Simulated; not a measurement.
# Ta2O5, a composed functional: a self-consistent calculation at fixed positions

Program: an electronic-structure code (development build), plane waves with its own PAW datasets. The cell is strained, with displaced atoms. It was generated, and needn't be a real material.

## Input

Lengths are in Å, energies in eV and positions fractional. Keys for the starting density, mixing and convergence are left out.

```yaml
crystal:
  lattice:
    - [2.73746206, 2.37598561, 0.06411424]
    - [2.67937003, -2.31138974, -0.03201409]
    - [1.86110878, -0.09115007, -5.5813085]
  atoms:
    - { symbol: Ta, position: [0.24084754, 0.21580302, 0.7342863] }
    - { symbol: Ta, position: [0.75984371, 0.76885139, 0.26912333] }
    - { symbol: O, position: [0.33621874, 0.02927577, 0.0642668] }
    - { symbol: O, position: [0.9643239, 0.62241176, 0.94644256] }
    - { symbol: O, position: [0.76106659, 0.41613613, 0.68084485] }
    - { symbol: O, position: [0.59751378, 0.2738515, 0.30616772] }
    - { symbol: O, position: [0.17537447, 0.80077021, 0.50839141] }
kpoints:
  mp_grid: { grid: [5, 5, 3], shift: [0.0, 0.0, 0.5] }
magnetization:
  spin_polarized: false
scf:
  occupations: { method: gaussian, width: 0.2735 }
  lower_state_search: "off"
hamiltonian:
  pseudopotentials: { kind: paw }
  xc: { exchange: r2scan, correlation: pbe }
basis:
  ecutwfc: 500
```

## Result

- Free energy: -22731.0102 eV per cell, -3247.2872 eV per atom (its zero depends on the PAW datasets)
- Energy extrapolated to zero smearing: -22731.0101 eV per cell
- Valence electrons: 56
- k-points at the start of the run: 38
- Spin: not polarised

Electrons near each atom are the smooth valence density's integral over a sphere (radii in Å: Ta 1.40, O 0.95). The spheres may overlap, only waves up to 11 Å⁻¹ are summed, and the values aren't ionic charges.

| Atom | Electrons |
|---|---|
| Ta 1 | 11.56 |
| Ta 2 | 11.66 |
| O 3 | 5.81 |
| O 4 | 5.76 |
| O 5 | 5.92 |
| O 6 | 5.99 |
| O 7 | 5.79 |

Long-wave Fourier components of the smooth valence density, as its integral over the cell times exp(-iG·r), in electrons:

| h k l | d, Å | Re | Im |
|---|---|---|---|
| 0 0 1 | 5.589 | -1.55 | -0.21 |
| 1 0 0 | 3.527 | 1.66 | 0.23 |
| 0 1 0 | 3.404 | 0.24 | -0.04 |
| 0 1 1 | 3.269 | 11.0 | -4.97 |
| 1 0 1 | 3.264 | 11.4 | 4.94 |
| 0 0 2 | 2.794 | -6.81 | -1.12 |
| 1 0 -1 | 2.764 | -7.44 | -7.48 |
| 1 1 1 | 2.675 | -4.05 | -1.68 |
| 0 1 -1 | 2.643 | -6.21 | 5.04 |
| 1 1 0 | 2.573 | -7.71 | -1.51 |
| 0 1 2 | 2.463 | -0.34 | 7.21 |
| 1 0 2 | 2.416 | 0.92 | -7.99 |
| 1 -1 0 | 2.342 | -0.47 | -16.1 |
| 1 1 2 | 2.279 | -2.72 | 0.25 |

This state isn't known to be the ground state.
